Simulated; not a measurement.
# Ni9Gd3, a composed functional: a self-consistent calculation at fixed positions

Program: an electronic-structure code (development build), plane waves with its own PAW datasets. The cell is a known structure type with other elements put in, then strained and with its atoms displaced. It was generated, and needn't be a real material.

## Input

Lengths are in Å, energies in eV and positions fractional. Keys for the starting density, mixing and convergence are left out.

```yaml
crystal:
  lattice:
    - [2.65682, 4.465897, -0.138342]
    - [-2.552722, 4.405796, -0.029383]
    - [-2.764352, 1.291318, 8.128799]
  atoms:
    - { symbol: Ni, position: [0.487121, 0.044243, 0.495366] }
    - { symbol: Gd, position: [0.983825, 0.033826, 0.992528] }
    - { symbol: Ni, position: [0.353696, 0.291409, 0.005915] }
    - { symbol: Ni, position: [0.687048, 0.637038, 0.996156] }
    - { symbol: Ni, position: [0.565878, 0.819964, 0.257093] }
    - { symbol: Ni, position: [0.577094, 0.317375, 0.259694] }
    - { symbol: Ni, position: [0.04783, 0.342564, 0.260785] }
    - { symbol: Ni, position: [0.37743, 0.171035, 0.766554] }
    - { symbol: Ni, position: [0.930673, 0.627157, 0.753945] }
    - { symbol: Ni, position: [0.468683, 0.672857, 0.743982] }
    - { symbol: Gd, position: [0.131436, 0.746919, 0.38792] }
    - { symbol: Gd, position: [0.835255, 0.295721, 0.570508] }
kpoints:
  mp_grid: { grid: [4, 4, 3], shift: [0.5, 0.5, 0.0] }
magnetization:
  spin_polarized: false
scf:
  occupations: { method: fermi_dirac, width: 0.0846 }
  lower_state_search: standard
hamiltonian:
  pseudopotentials: { kind: paw }
  xc: { exchange: r2scan, correlation: pbe }
basis:
  ecutwfc: 500
```

## Result

- Free energy: -80613.8474 eV per cell, -6717.8206 eV per atom (its zero depends on the PAW datasets)
- Energy extrapolated to zero smearing: -80613.5295 eV per cell
- Valence electrons: 216
- k-points at the start of the run: 24
- Spin: not polarised

Electrons near each atom are the smooth valence density's integral over a sphere (radii in Å: Ni 1.38, Gd 1.40). The spheres may overlap, only waves up to 11 Å⁻¹ are summed, and the values aren't ionic charges.

| Atom | Electrons |
|---|---|
| Ni 1 | 17.77 |
| Gd 2 | 15.88 |
| Ni 3 | 17.62 |
| Ni 4 | 17.67 |
| Ni 5 | 17.76 |
| Ni 6 | 17.81 |
| Ni 7 | 17.76 |
| Ni 8 | 17.73 |
| Ni 9 | 17.74 |
| Ni 10 | 17.71 |
| Gd 11 | 16.03 |
| Gd 12 | 15.96 |

Long-wave Fourier components of the smooth valence density, as its integral over the cell times exp(-iG·r), in electrons:

| h k l | d, Å | Re | Im |
|---|---|---|---|
| 0 0 1 | 8.092 | 4.85 | -3.58 |
| 1 0 0 | 4.411 | -27.3 | 5.43 |
| 1 1 0 | 4.390 | -30.9 | -13.2 |
| 0 1 1 | 4.386 | -22.0 | -4.81 |
| 1 0 -1 | 4.326 | -3.43 | 1.22 |
| 0 1 0 | 4.152 | -9.26 | -11.6 |
| 1 1 1 | 4.114 | -2.80 | -11.8 |
| 0 0 2 | 4.046 | -22.1 | 12.6 |
| 1 1 -1 | 3.645 | -6.86 | 6.07 |
| 0 1 2 | 3.616 | 11.7 | -9.30 |
| 1 0 1 | 3.538 | 4.78 | -0.11 |
| 1 0 -2 | 3.410 | -4.19 | 2.64 |
| 0 1 -1 | 3.251 | -0.11 | 2.69 |
| 1 1 2 | 3.214 | 2.67 | 4.94 |

This state isn't known to be the ground state.
